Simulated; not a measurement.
# Ca2H2Cl2, r2SCAN: a self-consistent calculation at fixed positions

Program: an electronic-structure code (development build), plane waves with its own PAW datasets. The cell is a known structure type with other elements put in, at an estimated volume, with no exact symmetry. It was generated, and needn't be a real material.

## Input

Lengths are in Å, energies in eV and positions fractional. Keys for the starting density, mixing and convergence are left out.

```yaml
crystal:
  lattice:
    - [3.86910572, 0.00114563, -0.01977819]
    - [0.00114563, 3.81822054, -0.01363488]
    - [-0.03523679, -0.02429152, 6.87952131]
  atoms:
    - { symbol: Ca, position: [0.007146, 0.575625, 0.163151] }
    - { symbol: Ca, position: [0.512411, 0.075669, 0.855215] }
    - { symbol: H, position: [0.013939, 0.048545, 0.044984] }
    - { symbol: H, position: [0.520444, 0.512078, 0.042198] }
    - { symbol: Cl, position: [0.029603, 0.568283, 0.6858] }
    - { symbol: Cl, position: [0.483628, 0.941078, 0.344659] }
kpoints:
  mp_grid: { grid: [5, 5, 3], shift: [0.5, 0.5, 0.5] }
magnetization:
  spin_polarized: false
scf:
  occupations: { method: fermi_dirac }
hamiltonian:
  pseudopotentials: { kind: paw }
  xc: r2scan
basis:
  ecutwfc: 500
```

## Result

- Free energy: -5851.8428 eV per cell, -975.3071 eV per atom (its zero depends on the PAW datasets)
- Energy extrapolated to zero smearing: -5851.8428 eV per cell
- Valence electrons: 36
- k-points at the start of the run: 38
- Spin: not polarised

Electrons near each atom are the smooth valence density's integral over a sphere (radii in Å: Ca 1.40, H 0.66, Cl 1.28). The spheres may overlap, only waves up to 11 Å⁻¹ are summed, and the values aren't ionic charges.

| Atom | Electrons |
|---|---|
| Ca 1 | 8.59 |
| Ca 2 | 8.41 |
| H 3 | 0.73 |
| H 4 | 0.73 |
| Cl 5 | 6.25 |
| Cl 6 | 6.28 |

Long-wave Fourier components of the smooth valence density, as its integral over the cell times exp(-iG·r), in electrons:

| h k l | d, Å | Re | Im |
|---|---|---|---|
| 0 0 1 | 6.879 | 5.76 | -0.61 |
| 1 0 0 | 3.869 | -0.04 | -1.11 |
| 0 1 0 | 3.818 | 0.05 | 3.44 |
| 0 0 2 | 3.440 | -7.26 | 0.46 |
| 1 0 -1 | 3.387 | 0.43 | 3.62 |
| 1 0 1 | 3.358 | -0.08 | -2.18 |
| 0 1 -1 | 3.349 | -4.47 | -4.26 |
| 0 1 1 | 3.328 | 3.96 | 0.34 |
| 1 1 0 | 2.718 | -12.5 | 5.15 |
| 1 -1 0 | 2.717 | -13.7 | -3.92 |
| 1 0 -2 | 2.584 | -1.29 | 14.2 |
| 0 1 -2 | 2.565 | -2.28 | -14.0 |
| 1 0 2 | 2.558 | -2.55 | -12.9 |
| 0 1 2 | 2.547 | 5.54 | 10.2 |

This state isn't known to be the ground state.
